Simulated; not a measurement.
# LiRu2O6Cl, r2SCAN0: a self-consistent calculation at fixed positions

Program: an electronic-structure code (development build), plane waves with its own PAW datasets. The cell is a known structure type with other elements put in, then strained and with its atoms displaced. It was generated, and needn't be a real material.

## Input

Lengths are in Å, energies in eV and positions fractional. Keys for the starting density, mixing and convergence are left out.

```yaml
crystal:
  lattice:
    - [5.031322, -0.10631, -0.019472]
    - [-2.607728, 4.389265, -0.081061]
    - [-0.027324, -0.147123, 7.200095]
  atoms:
    - { symbol: Li, position: [0.98929, 0.000412, 0.989581] }
    - { symbol: Ru, position: [0.34487, 0.670201, 0.002264] }
    - { symbol: Ru, position: [0.673457, 0.340139, 0.003923] }
    - { symbol: O, position: [0.994048, 0.644076, 0.13635] }
    - { symbol: O, position: [0.366583, 0.362645, 0.135129] }
    - { symbol: O, position: [0.626252, 0.986548, 0.14632] }
    - { symbol: O, position: [0.366247, 0.989273, 0.862501] }
    - { symbol: O, position: [0.638785, 0.641612, 0.872549] }
    - { symbol: O, position: [0.986804, 0.347041, 0.86513] }
    - { symbol: Cl, position: [0.997213, 0.001792, 0.495255] }
kpoints:
  mp_grid: { grid: [3, 3, 2], shift: [0, 0, 0] }
magnetization:
  spin_polarized: false
scf:
  occupations: { method: fermi_dirac }
hamiltonian:
  pseudopotentials: { kind: paw }
  xc: r2scan0
basis:
  ecutwfc: 500
```

## Result

The hybrid ran on the mesh above. Its free energy and density were then corrected to a 4×4×3 mesh, by adding the change that an r2SCAN run showed between the two meshes.

- Free energy: -16463.8561 eV per cell, -1646.3856 eV per atom (its zero depends on the PAW datasets)
- Valence electrons: 78
- k-points at the start of the run: 10
- Spin: not polarised

Electrons near each atom are the smooth valence density's integral over a sphere (radii in Å: Li 1.40, Ru 1.40, O 0.95, Cl 1.28). The spheres may overlap, only waves up to 11 Å⁻¹ are summed, and the values aren't ionic charges.

| Atom | Electrons |
|---|---|
| Li 1 | 3.63 |
| Ru 2 | 16.68 |
| Ru 3 | 16.64 |
| O 4 | 5.77 |
| O 5 | 5.75 |
| O 6 | 5.75 |
| O 7 | 5.74 |
| O 8 | 5.79 |
| O 9 | 5.76 |
| Cl 10 | 5.93 |

Long-wave Fourier components of the smooth valence density, as its integral over the cell times exp(-iG·r), in electrons:

| h k l | d, Å | Re | Im |
|---|---|---|---|
| 0 0 1 | 7.195 | 47.0 | -0.96 |
| 1 -1 0 | 4.431 | -7.19 | 0.72 |
| 0 1 0 | 4.330 | -7.42 | 1.01 |
| 1 0 0 | 4.270 | -8.55 | 1.48 |
| 1 -1 1 | 3.796 | -15.0 | -0.13 |
| 0 1 -1 | 3.780 | -16.0 | 0.47 |
| 1 -1 -1 | 3.751 | -14.0 | 0.59 |
| 1 0 -1 | 3.718 | -15.8 | 0.41 |
| 0 1 1 | 3.644 | -14.9 | 1.35 |
| 1 0 1 | 3.627 | -15.4 | 1.66 |
| 0 0 2 | 3.598 | 23.7 | -0.11 |
| 0 1 -2 | 2.826 | -4.98 | -0.79 |
| 1 -1 2 | 2.811 | -3.33 | 0.28 |
| 1 0 -2 | 2.790 | -3.17 | -0.32 |

This state isn't known to be the ground state.
